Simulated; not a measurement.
# Hg8Pd2P2Na2, r2SCAN: a self-consistent calculation at fixed positions

Program: an electronic-structure code (development build), plane waves with its own PAW datasets. The cell is a known structure type with other elements put in, then strained and with its atoms displaced. It was generated, and needn't be a real material.

## Input

Lengths are in Å, energies in eV and positions fractional. Keys for the starting density, mixing and convergence are left out.

```yaml
crystal:
  lattice:
    - [-0.070342, 7.949251, 0.026698]
    - [7.638388, -0.070342, 0.073889]
    - [3.722187, 3.917111, -6.471117]
  atoms:
    - { symbol: Hg, position: [0.297971, 0.47633, 0.718619] }
    - { symbol: Hg, position: [0.483917, 0.003247, 0.699818] }
    - { symbol: Hg, position: [0.999083, 0.79819, 0.697232] }
    - { symbol: Hg, position: [0.790241, 0.272665, 0.727459] }
    - { symbol: Hg, position: [0.217181, 0.714663, 0.271306] }
    - { symbol: Hg, position: [0.999777, 0.197305, 0.289329] }
    - { symbol: Hg, position: [0.526137, 0.003101, 0.28488] }
    - { symbol: Hg, position: [0.716154, 0.507546, 0.284138] }
    - { symbol: Pd, position: [0.020308, 0.506786, 0.995083] }
    - { symbol: Pd, position: [0.492704, 0.99228, 0.002783] }
    - { symbol: P, position: [0.256269, 0.747205, 0.492016] }
    - { symbol: P, position: [0.748458, 0.259485, 0.505493] }
    - { symbol: Na, position: [0.271186, 0.257387, 0.485089] }
    - { symbol: Na, position: [0.744918, 0.756578, 0.50013] }
kpoints:
  mp_grid: { grid: [3, 3, 3], shift: [0.0, 0.0, 0.5] }
magnetization:
  spin_polarized: false
scf:
  occupations: { method: fermi_dirac, width: 0.0772 }
  lower_state_search: "off"
hamiltonian:
  pseudopotentials: { kind: paw }
  xc: r2scan
basis:
  ecutwfc: 500
```

## Result

- Free energy: -129076.7462 eV per cell, -9219.7676 eV per atom (its zero depends on the PAW datasets)
- Energy extrapolated to zero smearing: -129076.6824 eV per cell
- Valence electrons: 224
- k-points at the start of the run: 14
- Spin: not polarised

Electrons near each atom are the smooth valence density's integral over a sphere (radii in Å: Hg 1.40, Pd 1.40, P 1.39, Na 1.40). The spheres may overlap, only waves up to 11 Å⁻¹ are summed, and the values aren't ionic charges.

| Atom | Electrons |
|---|---|
| Hg 1 | 18.77 |
| Hg 2 | 18.81 |
| Hg 3 | 18.80 |
| Hg 4 | 18.92 |
| Hg 5 | 18.94 |
| Hg 6 | 18.79 |
| Hg 7 | 18.79 |
| Hg 8 | 18.87 |
| Pd 9 | 17.46 |
| Pd 10 | 17.60 |
| P 11 | 5.74 |
| P 12 | 6.03 |
| Na 13 | 8.19 |
| Na 14 | 8.20 |

Long-wave Fourier components of the smooth valence density, as its integral over the cell times exp(-iG·r), in electrons:

| h k l | d, Å | Re | Im |
|---|---|---|---|
| 1 0 0 | 6.808 | -2.29 | -1.32 |
| 1 0 1 | 6.766 | 4.18 | -3.51 |
| 0 1 0 | 6.646 | 4.61 | -1.12 |
| 0 1 1 | 6.535 | 1.14 | 0.40 |
| 0 0 1 | 6.520 | -23.2 | -1.43 |
| 1 -1 0 | 5.557 | -68.7 | 2.57 |
| 1 1 1 | 5.457 | -68.5 | -1.44 |
| 1 -1 1 | 4.249 | -27.6 | 4.85 |
| 1 1 0 | 4.224 | -24.9 | 4.53 |
| 1 -1 -1 | 4.211 | -32.2 | 0.93 |
| 1 1 2 | 4.147 | -27.8 | 1.67 |
| 2 0 1 | 3.974 | 4.54 | -1.90 |
| 1 0 -1 | 3.825 | -1.25 | -2.99 |
| 0 2 1 | 3.818 | 10.7 | -2.82 |

This state isn't known to be the ground state.
